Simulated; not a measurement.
# Si4Nb4Rh4, PBE with spin-orbit coupling: a self-consistent calculation at fixed positions

Program: an electronic-structure code (development build), plane waves with its own PAW datasets. The cell is a known structure type with other elements put in, at an estimated volume. It was generated, and needn't be a real material.

## Input

Lengths are in Å, energies in eV and positions fractional. Keys for the starting density, mixing and convergence are left out.

```yaml
crystal:
  lattice:
    - [6.415256, 0.0, 0.0]
    - [0.0, 3.796313, 0.0]
    - [0.0, 0.0, 7.279901]
  atoms:
    - { symbol: Si, position: [0.7296, 0.25, 0.3745] }
    - { symbol: Si, position: [0.7704, 0.75, 0.8745] }
    - { symbol: Si, position: [0.2296, 0.25, 0.1255] }
    - { symbol: Si, position: [0.2704, 0.75, 0.6255] }
    - { symbol: Nb, position: [0.976, 0.25, 0.6723] }
    - { symbol: Nb, position: [0.524, 0.75, 0.1723] }
    - { symbol: Nb, position: [0.476, 0.25, 0.8277] }
    - { symbol: Nb, position: [0.024, 0.75, 0.3277] }
    - { symbol: Rh, position: [0.35432, 0.25, 0.43691] }
    - { symbol: Rh, position: [0.14568, 0.75, 0.93691] }
    - { symbol: Rh, position: [0.85432, 0.25, 0.06309] }
    - { symbol: Rh, position: [0.64568, 0.75, 0.56309] }
kpoints:
  mp_grid: { grid: [3, 5, 3], shift: [0.5, 0.0, 0.0] }
magnetization:
  noncollinear: true
  spin_orbit: true
scf:
  occupations: { method: cold, width: 0.0559 }
hamiltonian:
  pseudopotentials: { kind: paw_fr }
  xc: pbe
basis:
  ecutwfc: 420
```

## Result

- Free energy: -46385.7231 eV per cell, -3865.4769 eV per atom (its zero depends on the PAW datasets)
- Energy extrapolated to zero smearing: -46385.7235 eV per cell
- Valence electrons: 136
- k-points at the start of the run: 12
- Spin: spinor wavefunctions, with every site's spin moment under 0.01 μB

Electrons near each atom are the smooth valence density's integral over a sphere (radii in Å: Si 1.40, Nb 1.40, Rh 1.40). The spheres may overlap, only waves up to 11 Å⁻¹ are summed, and the values aren't ionic charges.

| Atom | Electrons |
|---|---|
| Si 1 | 4.06 |
| Si 2 | 4.06 |
| Si 3 | 4.06 |
| Si 4 | 4.06 |
| Nb 5 | 11.31 |
| Nb 6 | 11.31 |
| Nb 7 | 11.31 |
| Nb 8 | 11.31 |
| Rh 9 | 16.66 |
| Rh 10 | 16.66 |
| Rh 11 | 16.66 |
| Rh 12 | 16.66 |

Long-wave Fourier components of the smooth valence density, as its integral over the cell times exp(-iG·r), in electrons:

| h k l | d, Å | Re | Im |
|---|---|---|---|
| 1 0 1 | 4.813 | 14.2 | 0.00 |
| 1 0 -1 | 4.813 | 14.2 | 0.00 |
| 0 0 2 | 3.640 | 16.3 | 0.00 |
| 0 1 1 | 3.366 | 4.62 | 0.00 |
| 0 1 -1 | 3.366 | -4.62 | 0.00 |
| 2 0 0 | 3.208 | 11.0 | 0.00 |
| 1 0 2 | 3.166 | 23.8 | 0.00 |
| 1 0 -2 | 3.166 | -23.8 | 0.00 |
| 1 1 1 | 2.981 | 26.2 | 0.00 |
| 1 1 -1 | 2.981 | 26.2 | 0.00 |
| 1 -1 1 | 2.981 | -26.2 | 0.00 |
| 1 -1 -1 | 2.981 | -26.2 | 0.00 |
| 2 0 1 | 2.935 | 8.06 | 0.00 |
| 2 0 -1 | 2.935 | -8.06 | 0.00 |

This state isn't known to be the ground state.
